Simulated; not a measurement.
# Y2Ho2Si2O10, BLYP: a self-consistent calculation at fixed positions

Program: an electronic-structure code (development build), plane waves with its own PAW datasets. The cell is a known structure type with other elements put in, at an estimated volume. It was generated, and needn't be a real material.

## Input

Lengths are in Å, energies in eV and positions fractional. Keys for the starting density, mixing and convergence are left out.

```yaml
crystal:
  lattice:
    - [3.40769865, 4.52811671, 0.0]
    - [3.40769865, -4.52811671, 0.0]
    - [2.98140785, 0.0, -6.72476172]
  atoms:
    - { symbol: "Y", position: [0.1669, 0.8331, 0.25] }
    - { symbol: "Y", position: [0.8331, 0.1669, 0.75] }
    - { symbol: Ho, position: [0.5, 0.5, 0.0] }
    - { symbol: Ho, position: [0.5, 0.5, 0.5] }
    - { symbol: Si, position: [0.1835, 0.8165, 0.75] }
    - { symbol: Si, position: [0.8165, 0.1835, 0.25] }
    - { symbol: O, position: [0.5725, 0.4275, 0.75] }
    - { symbol: O, position: [0.4275, 0.5725, 0.25] }
    - { symbol: O, position: [0.2545, 0.1209, 0.5885] }
    - { symbol: O, position: [0.8791, 0.7455, 0.9115] }
    - { symbol: O, position: [0.7455, 0.8791, 0.4115] }
    - { symbol: O, position: [0.1209, 0.2545, 0.0885] }
    - { symbol: O, position: [0.3938, 0.813, 0.8814] }
    - { symbol: O, position: [0.187, 0.6062, 0.6186] }
    - { symbol: O, position: [0.6062, 0.187, 0.1186] }
    - { symbol: O, position: [0.813, 0.3938, 0.3814] }
kpoints:
  mp_grid: { grid: [4, 4, 3], shift: [0.0, 0.0, 0.0] }
magnetization:
  spin_polarized: false
scf:
  occupations: { method: tetrahedron }
  lower_state_search: "off"
hamiltonian:
  pseudopotentials: { kind: paw }
  xc: blyp
basis:
  ecutwfc: 420
```

## Result

- Free energy: -37393.0977 eV per cell, -2337.0686 eV per atom (its zero depends on the PAW datasets)
- Valence electrons: 132
- k-points at the start of the run: 17
- Spin: not polarised

Electrons near each atom are the smooth valence density's integral over a sphere (radii in Å: Y 1.40, Ho 1.40, Si 1.40, O 0.95). The spheres may overlap, only waves up to 11 Å⁻¹ are summed, and the values aren't ionic charges.

| Atom | Electrons |
|---|---|
| Y 1 | 8.65 |
| Y 2 | 8.65 |
| Ho 3 | 20.09 |
| Ho 4 | 20.09 |
| Si 5 | 5.96 |
| Si 6 | 5.96 |
| O 7 | 5.85 |
| O 8 | 5.85 |
| O 9 | 5.83 |
| O 10 | 5.83 |
| O 11 | 5.83 |
| O 12 | 5.83 |
| O 13 | 5.83 |
| O 14 | 5.83 |
| O 15 | 5.83 |
| O 16 | 5.83 |

Long-wave Fourier components of the smooth valence density, as its integral over the cell times exp(-iG·r), in electrons:

| h k l | d, Å | Re | Im |
|---|---|---|---|
| 0 1 0 | 5.133 | -32.1 | 0.00 |
| 1 0 0 | 5.133 | -32.1 | 0.00 |
| 0 1 1 | 4.956 | 3.41 | 0.00 |
| 1 0 1 | 4.956 | -3.41 | 0.00 |
| 1 -1 0 | 4.528 | 25.9 | 0.00 |
| 1 -1 1 | 3.756 | 0.76 | 0.00 |
| 1 -1 -1 | 3.756 | -0.76 | 0.00 |
| 0 1 -1 | 3.549 | 1.71 | 0.00 |
| 1 0 -1 | 3.549 | -1.71 | 0.00 |
| 0 1 2 | 3.377 | -42.3 | 0.00 |
| 1 0 2 | 3.377 | -42.3 | 0.00 |
| 0 0 2 | 3.362 | 15.3 | 0.00 |
| 1 1 0 | 3.115 | 41.9 | 0.00 |
| 1 1 2 | 2.960 | 6.40 | 0.00 |

This state isn't known to be the ground state.
